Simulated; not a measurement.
# Au4Y6, PBE: a self-consistent calculation at fixed positions

Program: an electronic-structure code (development build), plane waves with its own PAW datasets. The cell matches entry 2018283 of the Crystallography Open Database, at 0.979 times its volume per atom.

## Input

Lengths are in Å, energies in eV and positions fractional. Keys for the starting density, mixing and convergence are left out.

```yaml
crystal:
  lattice:
    - [8.002426, 0.0, 0.0]
    - [0.0, 8.002426, 0.0]
    - [0.0, 0.0, 3.879573]
  atoms:
    - { symbol: Au, position: [0.63399, 0.13399, 0.0] }
    - { symbol: Au, position: [0.86601, 0.63399, 0.0] }
    - { symbol: Au, position: [0.36601, 0.86601, 0.0] }
    - { symbol: Au, position: [0.13399, 0.36601, 0.0] }
    - { symbol: "Y", position: [0.0, 0.0, 0.0] }
    - { symbol: "Y", position: [0.5, 0.5, 0.0] }
    - { symbol: "Y", position: [0.16226, 0.66226, 0.5] }
    - { symbol: "Y", position: [0.33774, 0.16226, 0.5] }
    - { symbol: "Y", position: [0.83774, 0.33774, 0.5] }
    - { symbol: "Y", position: [0.66226, 0.83774, 0.5] }
kpoints:
  mp_grid: { grid: [3, 3, 5], shift: [0.0, 0.0, 0.0] }
magnetization:
  spin_polarized: false
scf:
  occupations: { method: fermi_dirac }
  lower_state_search: "off"
hamiltonian:
  pseudopotentials: { kind: paw }
  xc: pbe
basis:
  ecutwfc: 420
```

## Result

- Free energy: -75696.7365 eV per cell, -7569.6737 eV per atom (its zero depends on the PAW datasets)
- Energy extrapolated to zero smearing: -75696.5327 eV per cell
- Valence electrons: 142
- k-points at the start of the run: 9
- Spin: not polarised

Electrons near each atom are the smooth valence density's integral over a sphere (radii in Å: Au 1.40, Y 1.40). The spheres may overlap, only waves up to 11 Å⁻¹ are summed, and the values aren't ionic charges.

| Atom | Electrons |
|---|---|
| Au 1 | 17.94 |
| Au 2 | 17.94 |
| Au 3 | 17.94 |
| Au 4 | 17.94 |
| Y 5 | 8.86 |
| Y 6 | 8.86 |
| Y 7 | 8.85 |
| Y 8 | 8.85 |
| Y 9 | 8.85 |
| Y 10 | 8.85 |

Long-wave Fourier components of the smooth valence density, as its integral over the cell times exp(-iG·r), in electrons:

| h k l | d, Å | Re | Im |
|---|---|---|---|
| 1 1 0 | 5.659 | -21.4 | 0.00 |
| 1 -1 0 | 5.659 | -21.4 | 0.00 |
| 0 2 0 | 4.001 | -5.27 | 0.00 |
| 2 0 0 | 4.001 | -5.27 | 0.00 |
| 0 0 1 | 3.880 | 43.1 | 0.00 |
| 1 2 0 | 3.579 | 20.7 | 0.00 |
| 1 -2 0 | 3.579 | -20.7 | 0.00 |
| 2 1 0 | 3.579 | -20.7 | 0.00 |
| 2 -1 0 | 3.579 | 20.7 | 0.00 |
| 1 1 1 | 3.200 | -4.61 | 0.00 |
| 1 1 -1 | 3.200 | -4.61 | 0.00 |
| 1 -1 1 | 3.200 | -4.61 | 0.00 |
| 1 -1 -1 | 3.200 | -4.61 | 0.00 |
| 2 2 0 | 2.829 | 14.1 | 0.00 |

This state isn't known to be the ground state.
